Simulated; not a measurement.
# Si2Ho2Cu2, PBE: a self-consistent calculation at fixed positions

Program: an electronic-structure code (development build), plane waves with its own PAW datasets. The cell is a known structure type with other elements put in, then strained and with its atoms displaced. It was generated, and needn't be a real material.

## Input

Lengths are in Å, energies in eV and positions fractional. Keys for the starting density, mixing and convergence are left out.

```yaml
crystal:
  lattice:
    - [4.141757, 0.008064, -0.007378]
    - [-2.063895, 3.606349, -0.01059]
    - [-0.0128, -0.028604, 7.197737]
  atoms:
    - { symbol: Si, position: [0.318889, 0.658221, 0.751989] }
    - { symbol: Si, position: [0.684214, 0.376817, 0.16514] }
    - { symbol: Ho, position: [0.030522, 0.986668, 0.028694] }
    - { symbol: Ho, position: [0.059387, 0.070269, 0.489052] }
    - { symbol: Cu, position: [0.367226, 0.664914, 0.246451] }
    - { symbol: Cu, position: [0.74043, 0.450392, 0.774621] }
kpoints:
  mp_grid: { grid: [5, 5, 3], shift: [0.5, 0.5, 0.0] }
magnetization:
  spin_polarized: false
scf:
  occupations: { method: fermi_dirac }
  lower_state_search: "off"
hamiltonian:
  pseudopotentials: { kind: paw }
  xc: pbe
basis:
  ecutwfc: 420
```

## Result

- Free energy: -37157.2240 eV per cell, -6192.8707 eV per atom (its zero depends on the PAW datasets)
- Energy extrapolated to zero smearing: -37156.5674 eV per cell
- Valence electrons: 88
- k-points at the start of the run: 38
- Spin: not polarised

Electrons near each atom are the smooth valence density's integral over a sphere (radii in Å: Si 1.40, Ho 1.40, Cu 1.40). The spheres may overlap, only waves up to 11 Å⁻¹ are summed, and the values aren't ionic charges.

| Atom | Electrons |
|---|---|
| Si 1 | 3.56 |
| Si 2 | 3.72 |
| Ho 3 | 19.31 |
| Ho 4 | 18.96 |
| Cu 5 | 18.83 |
| Cu 6 | 18.92 |

Long-wave Fourier components of the smooth valence density, as its integral over the cell times exp(-iG·r), in electrons:

| h k l | d, Å | Re | Im |
|---|---|---|---|
| 0 0 1 | 7.197 | 4.68 | -4.51 |
| 0 1 0 | 3.610 | 3.77 | 3.76 |
| 0 0 2 | 3.599 | -3.86 | -0.77 |
| 1 0 0 | 3.599 | 16.2 | -4.41 |
| 1 -1 0 | 3.587 | 19.7 | -3.49 |
| 0 1 -1 | 3.237 | -17.1 | 16.2 |
| 1 0 -1 | 3.228 | 24.4 | -0.50 |
| 0 1 1 | 3.217 | 13.6 | -3.49 |
| 1 -1 1 | 3.211 | 24.2 | -10.4 |
| 1 0 1 | 3.210 | -24.6 | 10.9 |
| 1 -1 -1 | 3.209 | -27.4 | -4.35 |
| 0 1 -2 | 2.559 | 39.0 | -6.15 |
| 1 0 -2 | 2.554 | 36.4 | -6.77 |
| 1 -1 2 | 2.542 | 32.8 | -5.97 |

This state isn't known to be the ground state.
